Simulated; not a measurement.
# Li2S2Rb2, PBEsol: a self-consistent calculation at fixed positions

Program: an electronic-structure code (development build), plane waves with its own PAW datasets. The cell matches entry 7223669 of the Crystallography Open Database, at 0.994 times its volume per atom.

## Input

Lengths are in Å, energies in eV and positions fractional. Keys for the starting density, mixing and convergence are left out.

```yaml
crystal:
  lattice:
    - [4.415676, 0.0, 0.0]
    - [0.0, 4.415676, 0.0]
    - [0.0, 0.0, 7.241349]
  atoms:
    - { symbol: Li, position: [0.0, 0.0, 0.0] }
    - { symbol: Li, position: [0.5, 0.5, 0.0] }
    - { symbol: S, position: [0.0, 0.5, 0.1798] }
    - { symbol: S, position: [0.5, 0.0, 0.8202] }
    - { symbol: Rb, position: [0.0, 0.5, 0.6576] }
    - { symbol: Rb, position: [0.5, 0.0, 0.3424] }
kpoints:
  mp_grid: { grid: [4, 4, 3], shift: [0.5, 0.5, 0.0] }
magnetization:
  spin_polarized: false
scf:
  occupations: { method: fermi_dirac }
  lower_state_search: "off"
hamiltonian:
  pseudopotentials: { kind: paw }
  xc: pbesol
basis:
  ecutwfc: 420
```

## Result

- Free energy: -8617.1024 eV per cell, -1436.1837 eV per atom (its zero depends on the PAW datasets)
- Energy extrapolated to zero smearing: -8617.1024 eV per cell
- Valence electrons: 36
- k-points at the start of the run: 6
- Spin: not polarised

Electrons near each atom are the smooth valence density's integral over a sphere (radii in Å: Li 1.40, S 1.32, Rb 1.40). The spheres may overlap, only waves up to 11 Å⁻¹ are summed, and the values aren't ionic charges.

| Atom | Electrons |
|---|---|
| Li 1 | 2.75 |
| Li 2 | 2.75 |
| S 3 | 5.29 |
| S 4 | 5.29 |
| Rb 5 | 7.48 |
| Rb 6 | 7.48 |

Long-wave Fourier components of the smooth valence density, as its integral over the cell times exp(-iG·r), in electrons:

| h k l | d, Å | Re | Im |
|---|---|---|---|
| 0 0 1 | 7.241 | 1.62 | 0.00 |
| 0 1 1 | 3.770 | 0.00 | -2.09 |
| 0 1 -1 | 3.770 | 0.00 | 2.09 |
| 1 0 1 | 3.770 | 0.00 | 2.09 |
| 1 0 -1 | 3.770 | 0.00 | -2.09 |
| 0 0 2 | 3.621 | -4.65 | 0.00 |
| 1 1 0 | 3.122 | -10.8 | 0.00 |
| 1 -1 0 | 3.122 | -10.8 | 0.00 |
| 1 1 1 | 2.867 | 5.91 | 0.00 |
| 1 1 -1 | 2.867 | 5.91 | 0.00 |
| 1 -1 1 | 2.867 | 5.91 | 0.00 |
| 1 -1 -1 | 2.867 | 5.91 | 0.00 |
| 0 1 2 | 2.800 | 0.00 | 10.5 |
| 0 1 -2 | 2.800 | 0.00 | -10.5 |

This state isn't known to be the ground state.
